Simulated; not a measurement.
# Sr2Ni4Br8, a composed functional: a self-consistent calculation at fixed positions

Program: an electronic-structure code (development build), plane waves with its own PAW datasets. The cell is a known structure type with other elements put in, at an estimated volume. It was generated, and needn't be a real material.

## Input

Lengths are in Å, energies in eV and positions fractional. Keys for the starting density, mixing and convergence are left out.

```yaml
crystal:
  lattice:
    - [-5.930724, 0.0, 0.0]
    - [2.965362, 0.0, 10.82573]
    - [2.965362, 5.459149, 0.0]
  atoms:
    - { symbol: Sr, position: [0.625, 0.25, 0.25] }
    - { symbol: Sr, position: [0.375, 0.75, 0.75] }
    - { symbol: Ni, position: [0.00541, 0.01082, 0.25] }
    - { symbol: Ni, position: [0.24459, 0.48918, 0.25] }
    - { symbol: Ni, position: [0.99459, 0.98918, 0.75] }
    - { symbol: Ni, position: [0.75541, 0.51082, 0.75] }
    - { symbol: Br, position: [0.32329, 0.13734, 0.63626] }
    - { symbol: Br, position: [0.81405, 0.13734, 0.86374] }
    - { symbol: Br, position: [0.04969, 0.36266, 0.86374] }
    - { symbol: Br, position: [0.31297, 0.36266, 0.63626] }
    - { symbol: Br, position: [0.67671, 0.86266, 0.36374] }
    - { symbol: Br, position: [0.18595, 0.86266, 0.13626] }
    - { symbol: Br, position: [0.95031, 0.63734, 0.13626] }
    - { symbol: Br, position: [0.68703, 0.63734, 0.36374] }
kpoints:
  mp_grid: { grid: [4, 2, 4], shift: [0.0, 0.0, 0.5] }
magnetization:
  spin_polarized: false
scf:
  occupations: { method: gaussian, width: 0.0458 }
  lower_state_search: "off"
hamiltonian:
  pseudopotentials: { kind: paw }
  xc: { exchange: slater, correlation: lda }
basis:
  ecutwfc: 420
```

## Result

- Free energy: -51530.5025 eV per cell, -3680.7502 eV per atom (its zero depends on the PAW datasets)
- Energy extrapolated to zero smearing: -51530.4918 eV per cell
- Valence electrons: 148
- k-points at the start of the run: 12
- Spin: not polarised

Electrons near each atom are the smooth valence density's integral over a sphere (radii in Å: Sr 1.40, Ni 1.38, Br 1.40). The spheres may overlap, only waves up to 11 Å⁻¹ are summed, and the values aren't ionic charges.

| Atom | Electrons |
|---|---|
| Sr 1 | 7.86 |
| Sr 2 | 7.86 |
| Ni 3 | 17.35 |
| Ni 4 | 17.35 |
| Ni 5 | 17.35 |
| Ni 6 | 17.35 |
| Br 7 | 6.23 |
| Br 8 | 6.23 |
| Br 9 | 6.23 |
| Br 10 | 6.23 |
| Br 11 | 6.23 |
| Br 12 | 6.23 |
| Br 13 | 6.23 |
| Br 14 | 6.23 |

Long-wave Fourier components of the smooth valence density, as its integral over the cell times exp(-iG·r), in electrons:

| h k l | d, Å | Re | Im |
|---|---|---|---|
| 0 2 0 | 5.413 | 44.1 | 0.00 |
| 1 0 0 | 5.067 | 28.8 | 0.00 |
| 1 0 -1 | 5.067 | 28.8 | 0.00 |
| 1 -1 0 | 5.067 | 28.8 | 0.00 |
| 1 -1 -1 | 5.067 | -28.8 | 0.00 |
| 0 1 1 | 4.874 | 4.80 | 0.00 |
| 0 1 -1 | 4.874 | -4.80 | 0.00 |
| 1 1 0 | 4.225 | 24.6 | 0.00 |
| 1 1 -1 | 4.225 | -24.6 | 0.00 |
| 1 -2 0 | 4.225 | 24.6 | 0.00 |
| 1 -2 -1 | 4.225 | 24.6 | 0.00 |
| 1 2 0 | 3.331 | 47.8 | 0.00 |
| 1 2 -1 | 3.331 | 47.8 | 0.00 |
| 1 -3 0 | 3.331 | 47.8 | 0.00 |

This state isn't known to be the ground state.
